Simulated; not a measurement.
# H2K2F8, r2SCAN: a self-consistent calculation at fixed positions

Program: an electronic-structure code (development build), plane waves with its own PAW datasets. The cell is a known structure type with other elements put in, at an estimated volume, with no exact symmetry. It was generated, and needn't be a real material.

## Input

Lengths are in Å, energies in eV and positions fractional. Keys for the starting density, mixing and convergence are left out.

```yaml
crystal:
  lattice:
    - [-0.14712781, 5.66064772, -0.07243313]
    - [5.74370353, -0.14712781, 0.02200729]
    - [2.77835188, 2.82237254, -5.22238089]
  atoms:
    - { symbol: H, position: [0.51547, 0.045998, 0.952443] }
    - { symbol: H, position: [0.993505, 0.546385, 0.004897] }
    - { symbol: K, position: [0.694079, 0.707245, 0.516196] }
    - { symbol: K, position: [0.244747, 0.249653, 0.491104] }
    - { symbol: F, position: [0.51319, 0.015565, 0.251021] }
    - { symbol: F, position: [0.052309, 0.209919, 0.242115] }
    - { symbol: F, position: [0.218232, 0.731257, 0.252979] }
    - { symbol: F, position: [0.705353, 0.539276, 0.291229] }
    - { symbol: F, position: [0.965106, 0.746559, 0.753854] }
    - { symbol: F, position: [0.447904, 0.95063, 0.799491] }
    - { symbol: F, position: [0.233108, 0.405293, 0.823507] }
    - { symbol: F, position: [0.805659, 0.269597, 0.771146] }
kpoints:
  mp_grid: { grid: [4, 4, 4], shift: [0.0, 0.5, 0.0] }
magnetization:
  spin_polarized: false
scf:
  occupations: { method: methfessel_paxton, width: 0.021 }
  lower_state_search: "off"
hamiltonian:
  pseudopotentials: { kind: paw }
  xc: r2scan
basis:
  ecutwfc: 500
```

## Result

- Free energy: -9580.3242 eV per cell, -798.3603 eV per atom (its zero depends on the PAW datasets)
- Energy extrapolated to zero smearing: -9580.3243 eV per cell
- Valence electrons: 76
- k-points at the start of the run: 32
- Spin: not polarised

Electrons near each atom are the smooth valence density's integral over a sphere (radii in Å: H 0.66, K 1.40, F 0.96). The spheres may overlap, only waves up to 11 Å⁻¹ are summed, and the values aren't ionic charges.

| Atom | Electrons |
|---|---|
| H 1 | 0.33 |
| H 2 | 0.26 |
| K 3 | 8.04 |
| K 4 | 7.92 |
| F 5 | 6.46 |
| F 6 | 6.45 |
| F 7 | 6.42 |
| F 8 | 6.58 |
| F 9 | 6.49 |
| F 10 | 6.51 |
| F 11 | 6.46 |
| F 12 | 6.51 |

Long-wave Fourier components of the smooth valence density, as its integral over the cell times exp(-iG·r), in electrons:

| h k l | d, Å | Re | Im |
|---|---|---|---|
| 0 0 1 | 5.196 | -8.53 | -0.27 |
| 0 1 0 | 5.037 | -0.96 | -0.72 |
| 1 0 1 | 5.019 | -0.78 | -0.05 |
| 0 1 1 | 5.009 | 4.17 | -3.23 |
| 1 0 0 | 4.915 | 0.05 | -2.85 |
| 1 -1 0 | 4.135 | -2.03 | 0.25 |
| 1 1 1 | 3.928 | -4.83 | 2.01 |
| 1 -1 1 | 3.273 | -14.0 | 1.03 |
| 1 -1 -1 | 3.200 | -12.4 | 4.79 |
| 1 1 2 | 3.153 | -7.01 | -2.01 |
| 1 1 0 | 3.114 | -15.1 | -7.59 |
| 1 0 2 | 2.987 | -1.40 | -2.63 |
| 0 1 -1 | 2.974 | 1.08 | -1.03 |
| 0 1 2 | 2.957 | -0.66 | -3.63 |

This state isn't known to be the ground state.
